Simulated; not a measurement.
# Pt2Bi2, r2SCAN: a self-consistent calculation at fixed positions

Program: an electronic-structure code (development build), plane waves with its own PAW datasets. The cell matches entry 9008911 of the Crystallography Open Database, at 1.022 times its volume per atom.

## Input

Lengths are in Å, energies in eV and positions fractional. Keys for the starting density, mixing and convergence are left out.

```yaml
crystal:
  lattice:
    - [4.34574112, 0.0, 0.0]
    - [-2.17287056, 3.76352259, 0.0]
    - [0.0, 0.0, 5.5291121]
  atoms:
    - { symbol: Pt, position: [0.0, 0.0, 0.0] }
    - { symbol: Pt, position: [0.0, 0.0, 0.5] }
    - { symbol: Bi, position: [0.33333, 0.66667, 0.25] }
    - { symbol: Bi, position: [0.66666, 0.33333, 0.75] }
kpoints:
  mp_grid: { grid: [5, 5, 3], shift: [0.0, 0.0, 0.0] }
magnetization:
  spin_polarized: false
scf:
  occupations: { method: fermi_dirac }
  lower_state_search: "off"
hamiltonian:
  pseudopotentials: { kind: paw }
  xc: r2scan
basis:
  ecutwfc: 500
```

## Result

- Free energy: -49896.8314 eV per cell, -12474.2078 eV per atom (its zero depends on the PAW datasets)
- Energy extrapolated to zero smearing: -49896.7949 eV per cell
- Valence electrons: 66
- k-points at the start of the run: 10
- Spin: not polarised

Electrons near each atom are the smooth valence density's integral over a sphere (radii in Å: Pt 1.40, Bi 1.40). The spheres may overlap, only waves up to 11 Å⁻¹ are summed, and the values aren't ionic charges.

| Atom | Electrons |
|---|---|
| Pt 1 | 17.09 |
| Pt 2 | 17.09 |
| Bi 3 | 12.86 |
| Bi 4 | 12.86 |

Long-wave Fourier components of the smooth valence density, as its integral over the cell times exp(-iG·r), in electrons:

| h k l | d, Å | Re | Im |
|---|---|---|---|
| 0 1 0 | 3.764 | 16.3 | 0.00 |
| 1 0 0 | 3.764 | 16.3 | 0.00 |
| 1 -1 0 | 3.764 | 16.3 | 0.00 |
| 0 1 1 | 3.111 | 14.2 | 0.00 |
| 0 1 -1 | 3.111 | -14.2 | 0.00 |
| 1 0 1 | 3.111 | -14.2 | 0.00 |
| 1 0 -1 | 3.111 | 14.2 | 0.00 |
| 1 -1 1 | 3.111 | 14.2 | 0.00 |
| 1 -1 -1 | 3.111 | -14.2 | 0.00 |
| 0 0 2 | 2.765 | 5.80 | 0.00 |
| 0 1 2 | 2.228 | 20.5 | 0.00 |
| 0 1 -2 | 2.228 | 20.5 | 0.00 |
| 1 0 2 | 2.228 | 20.5 | 0.00 |
| 1 0 -2 | 2.228 | 20.5 | 0.00 |

This state isn't known to be the ground state.
